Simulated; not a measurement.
# NaCd4Br3, PBE: a self-consistent calculation at fixed positions

Program: an electronic-structure code (development build), plane waves with its own PAW datasets. The cell is a known structure type with other elements put in, then strained and with its atoms displaced. It was generated, and needn't be a real material.

## Input

Lengths are in Å, energies in eV and positions fractional. Keys for the starting density, mixing and convergence are left out.

```yaml
crystal:
  lattice:
    - [2.351882, 4.052416, -0.018064]
    - [-2.422983, 4.093466, -0.035166]
    - [0.066802, -2.792749, 11.714287]
  atoms:
    - { symbol: Na, position: [0.493542, 0.499655, 0.497841] }
    - { symbol: Cd, position: [0.10161, 0.079113, 0.283442] }
    - { symbol: Cd, position: [0.896054, 0.898566, 0.711868] }
    - { symbol: Cd, position: [0.291476, 0.306106, 0.897048] }
    - { symbol: Cd, position: [0.701119, 0.702901, 0.104289] }
    - { symbol: Br, position: [0.214299, 0.227407, 0.658093] }
    - { symbol: Br, position: [0.786979, 0.771143, 0.338826] }
    - { symbol: Br, position: [0.986261, 0.995938, 0.992367] }
kpoints:
  mp_grid: { grid: [5, 5, 2], shift: [0.5, 0.0, 0.5] }
magnetization:
  spin_polarized: false
scf:
  occupations: { method: fermi_dirac }
  lower_state_search: "off"
hamiltonian:
  pseudopotentials: { kind: paw }
  xc: pbe
basis:
  ecutwfc: 420
```

## Result

- Free energy: -42854.0977 eV per cell, -5356.7622 eV per atom (its zero depends on the PAW datasets)
- Energy extrapolated to zero smearing: -42854.0361 eV per cell
- Valence electrons: 110
- k-points at the start of the run: 25
- Spin: not polarised

Electrons near each atom are the smooth valence density's integral over a sphere (radii in Å: Na 1.40, Cd 1.40, Br 1.40). The spheres may overlap, only waves up to 11 Å⁻¹ are summed, and the values aren't ionic charges.

| Atom | Electrons |
|---|---|
| Na 1 | 8.15 |
| Cd 2 | 18.71 |
| Cd 3 | 18.70 |
| Cd 4 | 18.65 |
| Cd 5 | 18.65 |
| Br 6 | 6.11 |
| Br 7 | 6.12 |
| Br 8 | 6.02 |

Long-wave Fourier components of the smooth valence density, as its integral over the cell times exp(-iG·r), in electrons:

| h k l | d, Å | Re | Im |
|---|---|---|---|
| 0 0 1 | 11.696 | 13.0 | -0.13 |
| 0 0 2 | 5.848 | -13.7 | -0.38 |
| 0 1 0 | 4.115 | 14.9 | 2.28 |
| 1 0 0 | 4.060 | 15.4 | 0.05 |
| 1 1 -1 | 4.051 | 15.4 | 1.69 |
| 0 1 -1 | 4.050 | -11.8 | 1.08 |
| 1 0 -1 | 3.982 | -8.88 | -0.32 |
| 1 1 0 | 3.955 | -11.2 | 1.73 |
| 0 0 3 | 3.898 | 12.9 | 1.54 |
| 0 1 1 | 3.733 | 5.17 | -1.67 |
| 1 1 -2 | 3.712 | 4.78 | -0.94 |
| 1 0 1 | 3.705 | 4.05 | 0.64 |
| 0 1 -2 | 3.592 | -56.6 | -0.78 |
| 1 0 -2 | 3.533 | -56.3 | -0.55 |

This state isn't known to be the ground state.
